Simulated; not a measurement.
# Bi2Sb2O8, PBE: a self-consistent calculation at fixed positions

Program: an electronic-structure code (development build), plane waves with its own PAW datasets. The cell is strained, with displaced atoms. It was generated, and needn't be a real material.

## Input

Lengths are in Å, energies in eV and positions fractional. Keys for the starting density, mixing and convergence are left out.

```yaml
crystal:
  lattice:
    - [0.093443, 4.935613, 0.204804]
    - [5.495381, 0.104426, 0.001588]
    - [-1.554252, 2.19385, -5.809049]
  atoms:
    - { symbol: Bi, position: [0.732602, 0.747048, 0.513418] }
    - { symbol: Bi, position: [0.254647, 0.248224, 0.488335] }
    - { symbol: Sb, position: [0.01342, 0.997961, 0.007025] }
    - { symbol: Sb, position: [0.480863, 0.501616, 0.989926] }
    - { symbol: O, position: [0.021382, 0.973323, 0.696905] }
    - { symbol: O, position: [0.184638, 0.535451, 0.30112] }
    - { symbol: O, position: [0.00459, 0.032583, 0.308487] }
    - { symbol: O, position: [0.800796, 0.476346, 0.69354] }
    - { symbol: O, position: [0.371857, 0.178234, 0.880182] }
    - { symbol: O, position: [0.709923, 0.33891, 0.138882] }
    - { symbol: O, position: [0.640673, 0.809108, 0.115832] }
    - { symbol: O, position: [0.269379, 0.675888, 0.869524] }
kpoints:
  mp_grid: { grid: [4, 4, 3], shift: [0.0, 0.5, 0.0] }
magnetization:
  spin_polarized: false
scf:
  occupations: { method: fermi_dirac }
  lower_state_search: "off"
hamiltonian:
  pseudopotentials: { kind: paw }
  xc: pbe
basis:
  ecutwfc: 420
```

## Result

- Free energy: -42296.2035 eV per cell, -3524.6836 eV per atom (its zero depends on the PAW datasets)
- Energy extrapolated to zero smearing: -42296.2035 eV per cell
- Valence electrons: 108
- k-points at the start of the run: 24
- Spin: not polarised

Electrons near each atom are the smooth valence density's integral over a sphere (radii in Å: Bi 1.40, Sb 1.40, O 0.95). The spheres may overlap, only waves up to 11 Å⁻¹ are summed, and the values aren't ionic charges.

| Atom | Electrons |
|---|---|
| Bi 1 | 12.60 |
| Bi 2 | 12.64 |
| Sb 3 | 13.70 |
| Sb 4 | 14.15 |
| O 5 | 5.71 |
| O 6 | 5.68 |
| O 7 | 5.78 |
| O 8 | 5.71 |
| O 9 | 5.75 |
| O 10 | 5.67 |
| O 11 | 5.68 |
| O 12 | 5.85 |

Long-wave Fourier components of the smooth valence density, as the integral over the cell of the density times exp(-iG·r), in electrons:

| h k l | d, Å | Re | Im |
|---|---|---|---|
| 0 0 1 | 5.896 | 8.88 | 0.25 |
| 0 1 0 | 5.303 | -1.10 | 0.90 |
| 1 0 0 | 4.680 | 3.88 | -2.87 |
| 0 1 -1 | 4.579 | 1.67 | 1.19 |
| 1 0 1 | 4.413 | -7.11 | -3.46 |
| 1 1 0 | 3.734 | 9.29 | -1.47 |
| 1 -1 1 | 3.542 | 8.98 | -0.21 |
| 0 1 1 | 3.515 | -2.07 | 0.44 |
| 1 -1 0 | 3.321 | 36.6 | -1.38 |
| 1 1 1 | 3.260 | 35.1 | 1.97 |
| 1 0 -1 | 3.203 | -11.4 | -0.56 |
| 1 1 -1 | 3.058 | 26.8 | 1.73 |
| 1 0 2 | 2.954 | 12.0 | -2.47 |
| 0 0 2 | 2.948 | 18.1 | 0.23 |

This state isn't known to be the ground state.
